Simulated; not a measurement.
# PbF6Ni, r2SCAN: a self-consistent calculation at fixed positions

Program: an electronic-structure code (development build), plane waves with its own PAW datasets. The cell is a known structure type with other elements put in, at an estimated volume. It was generated, and needn't be a real material.

## Input

Lengths are in Å, energies in eV and positions fractional. Keys for the starting density, mixing and convergence are left out.

```yaml
crystal:
  lattice:
    - [2.58990501, 4.48584565, 0.0]
    - [-2.58990501, 4.48584565, 0.0]
    - [0.0, -2.99056041, 4.68933983]
  atoms:
    - { symbol: Pb, position: [0.5, 0.5, 0.5] }
    - { symbol: F, position: [0.239, 0.619, 0.76] }
    - { symbol: F, position: [0.902, 0.239, 0.76] }
    - { symbol: F, position: [0.619, 0.902, 0.76] }
    - { symbol: F, position: [0.761, 0.381, 0.24] }
    - { symbol: F, position: [0.098, 0.761, 0.24] }
    - { symbol: F, position: [0.381, 0.098, 0.24] }
    - { symbol: Ni, position: [0.0, 0.0, 0.0] }
kpoints:
  mp_grid: { grid: [4, 4, 4], shift: [0.0, 0.0, 0.0] }
magnetization:
  spin_polarized: false
scf:
  occupations: { method: gaussian, width: 0.0129 }
  lower_state_search: "off"
hamiltonian:
  pseudopotentials: { kind: paw }
  xc: r2scan
total_charge: -2
basis:
  ecutwfc: 500
```

## Result

- Free energy: -22611.0594 eV per cell, -2826.3824 eV per atom (its zero depends on the PAW datasets)
- Energy extrapolated to zero smearing: -22611.0590 eV per cell
- Valence electrons: 76
- k-points at the start of the run: 14
- Spin: not polarised

Electrons near each atom are the smooth valence density's integral over a sphere (radii in Å: Pb 1.40, F 0.96, Ni 1.38). The spheres may overlap, only waves up to 11 Å⁻¹ are summed, and the values aren't ionic charges.

| Atom | Electrons |
|---|---|
| Pb 1 | 12.53 |
| F 2 | 6.82 |
| F 3 | 6.82 |
| F 4 | 6.82 |
| F 5 | 6.82 |
| F 6 | 6.82 |
| F 7 | 6.82 |
| Ni 8 | 18.20 |

Long-wave Fourier components of the smooth valence density, as its integral over the cell times exp(-iG·r), in electrons:

| h k l | d, Å | Re | Im |
|---|---|---|---|
| 0 0 1 | 4.689 | 7.80 | 0.00 |
| 1 0 0 | 4.274 | 7.44 | 0.00 |
| 0 1 0 | 4.274 | 7.44 | 0.00 |
| 1 1 -1 | 4.274 | 7.44 | 0.00 |
| 1 0 -1 | 3.782 | 27.2 | 0.00 |
| 0 1 -1 | 3.782 | 27.2 | 0.00 |
| 1 1 0 | 3.782 | 27.2 | 0.00 |
| 0 1 1 | 2.768 | 17.3 | 0.00 |
| 1 0 1 | 2.768 | 17.3 | 0.00 |
| 1 1 -2 | 2.768 | 17.3 | 0.00 |
| 2 1 -1 | 2.590 | 4.34 | 0.00 |
| 1 2 -1 | 2.590 | 4.34 | 0.00 |
| 1 -1 0 | 2.590 | 4.34 | 0.00 |
| 1 0 -2 | 2.384 | 5.13 | 0.00 |

This state isn't known to be the ground state.
